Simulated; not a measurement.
# GeIn, HSE06 with spin-orbit coupling: a self-consistent calculation at fixed positions

Program: an electronic-structure code (development build), plane waves with its own PAW datasets. The cell is a known structure type with other elements put in, then strained and with its atoms displaced. It was generated, and needn't be a real material.

## Input

Lengths are in Å, energies in eV and positions fractional. Keys for the starting density, mixing and convergence are left out.

```yaml
crystal:
  lattice:
    - [0.046971, 3.054311, 2.981418]
    - [3.042957, -0.002482, 3.030872]
    - [3.053101, 3.11391, -0.012627]
  atoms:
    - { symbol: Ge, position: [0.252834, 0.242854, 0.239026] }
    - { symbol: In, position: [0.999953, 0.004797, 0.010614] }
kpoints:
  mp_grid: { grid: [3, 3, 3], shift: [0, 0, 0] }
magnetization:
  noncollinear: true
  spin_orbit: true
scf:
  occupations: { method: fermi_dirac }
hamiltonian:
  pseudopotentials: { kind: paw_fr }
  xc: hse06
basis:
  ecutwfc: 420
```

## Result

The hybrid ran on the mesh above. Its free energy and density were then corrected to a 5×5×5 mesh, by adding the change that a PBE run showed between the two meshes.

- Free energy: -9894.3094 eV per cell, -4947.1547 eV per atom (its zero depends on the PAW datasets)
- Valence electrons: 27
- k-points at the start of the run: 14
- Spin: spinor wavefunctions, with every site's spin moment under 0.01 μB

Electrons near each atom are the smooth valence density's integral over a sphere (radii in Å: Ge 1.40, In 1.40). The spheres may overlap, only waves up to 11 Å⁻¹ are summed, and the values aren't ionic charges.

| Atom | Electrons |
|---|---|
| Ge 1 | 12.91 |
| In 2 | 11.59 |

Long-wave Fourier components of the smooth valence density, as its integral over the cell times exp(-iG·r), in electrons:

| h k l | d, Å | Re | Im |
|---|---|---|---|
| 0 0 1 | 3.541 | 9.29 | -11.1 |
| 0 1 0 | 3.527 | 9.03 | -10.8 |
| 1 1 1 | 3.523 | 7.48 | 9.61 |
| 1 0 0 | 3.451 | 8.23 | -10.4 |
| 1 0 1 | 3.084 | -2.07 | -1.01 |
| 0 1 1 | 3.024 | -2.06 | -1.84 |
| 1 1 0 | 3.012 | -2.09 | -0.48 |
| 1 1 2 | 2.180 | 12.9 | 0.40 |
| 0 1 -1 | 2.177 | 13.2 | 0.01 |
| 1 2 1 | 2.147 | 12.8 | 0.42 |
| 1 -1 0 | 2.139 | 12.9 | -0.32 |
| 2 1 1 | 2.133 | 12.7 | 0.10 |
| 1 0 -1 | 2.121 | 12.8 | -0.32 |
| 1 0 2 | 1.871 | 3.39 | 6.24 |

This state isn't known to be the ground state.
